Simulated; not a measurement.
# P8Mg4Si4, r2SCAN: a self-consistent calculation at fixed positions

Program: an electronic-structure code (development build), plane waves with its own PAW datasets. The cell is a slab in vacuum. It was generated, and needn't be a real material.

## Input

Lengths are in Å, energies in eV and positions fractional. Keys for the starting density, mixing and convergence are left out.

```yaml
crystal:
  lattice:
    - [6.542502, 0.0, 0.0]
    - [2.531504, 5.180237, 0.0]
    - [0.0, 0.0, 25.14154902]
  atoms:
    - { symbol: P, position: [0.775424, 0.354189, 0.31857199] }
    - { symbol: P, position: [0.312575, 0.096909, 0.50030312] }
    - { symbol: P, position: [0.639368, 0.437058, 0.46636579] }
    - { symbol: P, position: [0.12518, 0.15013, 0.66058471] }
    - { symbol: P, position: [0.982035, 0.714808, 0.40525147] }
    - { symbol: P, position: [0.52538, 0.484168, 0.59590191] }
    - { symbol: P, position: [0.411405, 0.099551, 0.36529417] }
    - { symbol: P, position: [0.852882, 0.863302, 0.5547291] }
    - { symbol: Mg, position: [0.071553, 0.458147, 0.33653565] }
    - { symbol: Mg, position: [0.579868, 0.22191, 0.53464739] }
    - { symbol: Mg, position: [0.734334, 0.161121, 0.38532208] }
    - { symbol: Mg, position: [0.238479, 0.859561, 0.57810496] }
    - { symbol: Si, position: [0.369094, 0.826231, 0.42773919] }
    - { symbol: Si, position: [0.869681, 0.569061, 0.62458389] }
    - { symbol: Si, position: [0.960086, 0.55781, 0.48269487] }
    - { symbol: Si, position: [0.476791, 0.287169, 0.68142801] }
kpoints:
  mp_grid: { grid: [3, 4, 1], shift: [0.5, 0.0, 0.0] }
magnetization:
  spin_polarized: false
scf:
  occupations: { method: fermi_dirac }
hamiltonian:
  pseudopotentials: { kind: paw }
  xc: r2scan
basis:
  ecutwfc: 500
efield:
  axis: 3
  dipole_correction: true
```

## Result

- Free energy: -16325.9395 eV per cell, -1020.3712 eV per atom (its zero depends on the PAW datasets)
- Energy extrapolated to zero smearing: -16325.7855 eV per cell
- Valence electrons: 96
- k-points at the start of the run: 7
- Spin: not polarised

Electrons near each atom are the smooth valence density's integral over a sphere (radii in Å: P 1.39, Mg 1.40, Si 1.40). The spheres may overlap, only waves up to 11 Å⁻¹ are summed, and the values aren't ionic charges.

| Atom | Electrons |
|---|---|
| P 1 | 4.38 |
| P 2 | 4.53 |
| P 3 | 4.59 |
| P 4 | 4.19 |
| P 5 | 4.68 |
| P 6 | 4.72 |
| P 7 | 4.42 |
| P 8 | 4.66 |
| Mg 9 | 9.35 |
| Mg 10 | 10.02 |
| Mg 11 | 9.62 |
| Mg 12 | 9.24 |
| Si 13 | 3.19 |
| Si 14 | 2.93 |
| Si 15 | 3.25 |
| Si 16 | 2.65 |

Long-wave Fourier components of the smooth valence density, as its integral over the cell times exp(-iG·r), in electrons:

| h k l | d, Å | Re | Im |
|---|---|---|---|
| 0 0 1 | 25.142 | -73.4 | -7.38 |
| 0 0 2 | 12.571 | 24.8 | 6.21 |
| 0 0 3 | 8.380 | 11.8 | 4.14 |
| 0 0 4 | 6.285 | -18.3 | -16.0 |
| 1 0 0 | 5.878 | -1.76 | 3.52 |
| 1 0 1 | 5.724 | 12.3 | -9.89 |
| 1 0 -1 | 5.724 | -3.18 | 3.80 |
| 1 0 2 | 5.325 | -20.2 | 9.61 |
| 1 0 -2 | 5.325 | -0.02 | -5.36 |
| 0 1 0 | 5.180 | -0.24 | -15.3 |
| 1 1 0 | 5.173 | 4.62 | 6.33 |
| 0 1 1 | 5.074 | -9.04 | 15.0 |
| 0 1 -1 | 5.074 | 3.46 | 2.87 |
| 1 1 1 | 5.067 | -2.18 | 0.40 |

This state isn't known to be the ground state.
